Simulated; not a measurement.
# RbO2Nd, PBE: a self-consistent calculation at fixed positions

Program: an electronic-structure code (development build), plane waves with its own PAW datasets. The cell is a known structure type with other elements put in, then strained and with its atoms displaced. It was generated, and needn't be a real material.

## Input

Lengths are in Å, energies in eV and positions fractional. Keys for the starting density, mixing and convergence are left out.

```yaml
crystal:
  lattice:
    - [1.689834, 2.912737, -0.01507]
    - [-1.694227, 2.915274, 0.003344]
    - [-0.033167, -1.955403, 6.472008]
  atoms:
    - { symbol: Rb, position: [0.997887, 0.997802, 0.996945] }
    - { symbol: O, position: [0.207892, 0.232236, 0.672126] }
    - { symbol: O, position: [0.772255, 0.771352, 0.332755] }
    - { symbol: Nd, position: [0.498427, 0.519077, 0.506293], spin: 3.0 }
kpoints:
  mp_grid: { grid: [6, 6, 3], shift: [0.5, 0.0, 0.0] }
magnetization:
  spin_polarized: true
scf:
  occupations: { method: fermi_dirac }
hamiltonian:
  pseudopotentials: { kind: paw }
  xc: pbe
basis:
  ecutwfc: 420
```

## Result

- Free energy: -11737.3762 eV per cell, -2934.3441 eV per atom (its zero depends on the PAW datasets)
- Energy extrapolated to zero smearing: -11737.3444 eV per cell
- Valence electrons: 35
- k-points at the start of the run: 54
- Spin: collinear
- Total spin moment of the cell: about 3.0 μB

Electrons near each atom are the smooth valence density's integral over a sphere (radii in Å: Rb 1.40, O 0.95, Nd 1.40). The spheres may overlap, only waves up to 11 Å⁻¹ are summed, and the values aren't ionic charges. The spin moments are the program's own, from other spheres that don't overlap.

| Atom | Electrons | Spin moment, μB |
|---|---|---|
| Rb 1 | 7.55 | 0.01 |
| O 2 | 5.76 | -0.04 |
| O 3 | 5.73 | -0.04 |
| Nd 4 | 12.05 | 2.76 |

Long-wave Fourier components of the smooth valence density, as its integral over the cell times exp(-iG·r), in electrons:

| h k l | d, Å | Re | Im |
|---|---|---|---|
| 0 0 1 | 6.468 | -9.87 | 0.67 |
| 0 0 2 | 3.234 | 6.60 | -0.25 |
| 0 1 0 | 2.899 | -1.20 | 0.80 |
| 1 0 0 | 2.887 | -0.54 | 0.10 |
| 1 1 -1 | 2.883 | -0.72 | 0.58 |
| 1 0 -1 | 2.809 | 1.56 | -0.37 |
| 0 1 -1 | 2.798 | 1.72 | -0.54 |
| 1 1 0 | 2.788 | 1.52 | -0.98 |
| 0 1 1 | 2.515 | 14.8 | -0.89 |
| 1 1 -2 | 2.502 | 14.5 | 0.32 |
| 1 0 1 | 2.492 | 14.3 | 0.23 |
| 1 0 -2 | 2.348 | 3.54 | 0.02 |
| 0 1 -2 | 2.329 | 3.91 | 0.23 |
| 1 1 1 | 2.326 | 3.68 | 0.98 |

This state isn't known to be the ground state. An open f shell has many self-consistent states, and a run often ends in a higher one.
